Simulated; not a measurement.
# O3Sn2Co2, r2SCAN: a self-consistent calculation at fixed positions

Program: an electronic-structure code (development build), plane waves with its own PAW datasets. The cell is a known structure type with other elements put in, then strained and with its atoms displaced. It was generated, and needn't be a real material.

## Input

Lengths are in Å, energies in eV and positions fractional. Keys for the starting density, mixing and convergence are left out.

```yaml
crystal:
  lattice:
    - [2.639197, 1.520326, 4.415871]
    - [-2.628975, 1.532378, 4.405077]
    - [0.015549, -3.042374, 4.406727]
  atoms:
    - { symbol: O, position: [0.006859, 0.017645, 0.499518] }
    - { symbol: O, position: [0.502402, 0.046112, 0.919042] }
    - { symbol: O, position: [0.988137, 0.509343, 0.978928] }
    - { symbol: Sn, position: [0.259238, 0.228619, 0.253421] }
    - { symbol: Sn, position: [0.766, 0.761178, 0.743609] }
    - { symbol: Co, position: [0.983113, 0.997618, 0.973845] }
    - { symbol: Co, position: [0.507406, 0.51533, 0.524231] }
kpoints:
  mp_grid: { grid: [4, 4, 4], shift: [0.0, 0.5, 0.5] }
magnetization:
  spin_polarized: false
scf:
  occupations: { method: fermi_dirac, width: 0.0303 }
  lower_state_search: "off"
hamiltonian:
  pseudopotentials: { kind: paw }
  xc: r2scan
basis:
  ecutwfc: 500
```

## Result

- Free energy: -24033.3376 eV per cell, -3433.3339 eV per atom (its zero depends on the PAW datasets)
- Energy extrapolated to zero smearing: -24033.3167 eV per cell
- Valence electrons: 80
- k-points at the start of the run: 32
- Spin: not polarised

Electrons near each atom are the smooth valence density's integral over a sphere (radii in Å: O 0.95, Sn 1.40, Co 1.39). The spheres may overlap, only waves up to 11 Å⁻¹ are summed, and the values aren't ionic charges.

| Atom | Electrons |
|---|---|
| O 1 | 5.98 |
| O 2 | 5.92 |
| O 3 | 5.91 |
| Sn 4 | 13.06 |
| Sn 5 | 13.81 |
| Co 6 | 15.92 |
| Co 7 | 15.93 |

Long-wave Fourier components of the smooth valence density, as its integral over the cell times exp(-iG·r), in electrons:

| h k l | d, Å | Re | Im |
|---|---|---|---|
| 1 1 1 | 4.409 | -17.2 | 7.39 |
| 0 1 0 | 4.318 | 7.11 | -0.10 |
| 0 0 1 | 4.316 | 3.81 | 7.80 |
| 1 0 0 | 4.312 | 5.52 | 2.45 |
| 1 0 1 | 3.766 | 3.32 | 1.11 |
| 1 1 0 | 3.762 | 3.61 | 1.30 |
| 0 1 1 | 3.744 | 2.89 | -0.53 |
| 2 1 1 | 2.682 | 32.4 | -0.51 |
| 1 1 2 | 2.677 | 32.8 | -4.95 |
| 1 2 1 | 2.676 | 32.5 | 0.73 |
| 0 1 -1 | 2.642 | 32.5 | -2.48 |
| 1 -1 0 | 2.634 | 33.9 | -1.37 |
| 1 0 -1 | 2.632 | 34.3 | 1.27 |
| 2 1 2 | 2.293 | 3.57 | 11.1 |

This state isn't known to be the ground state.
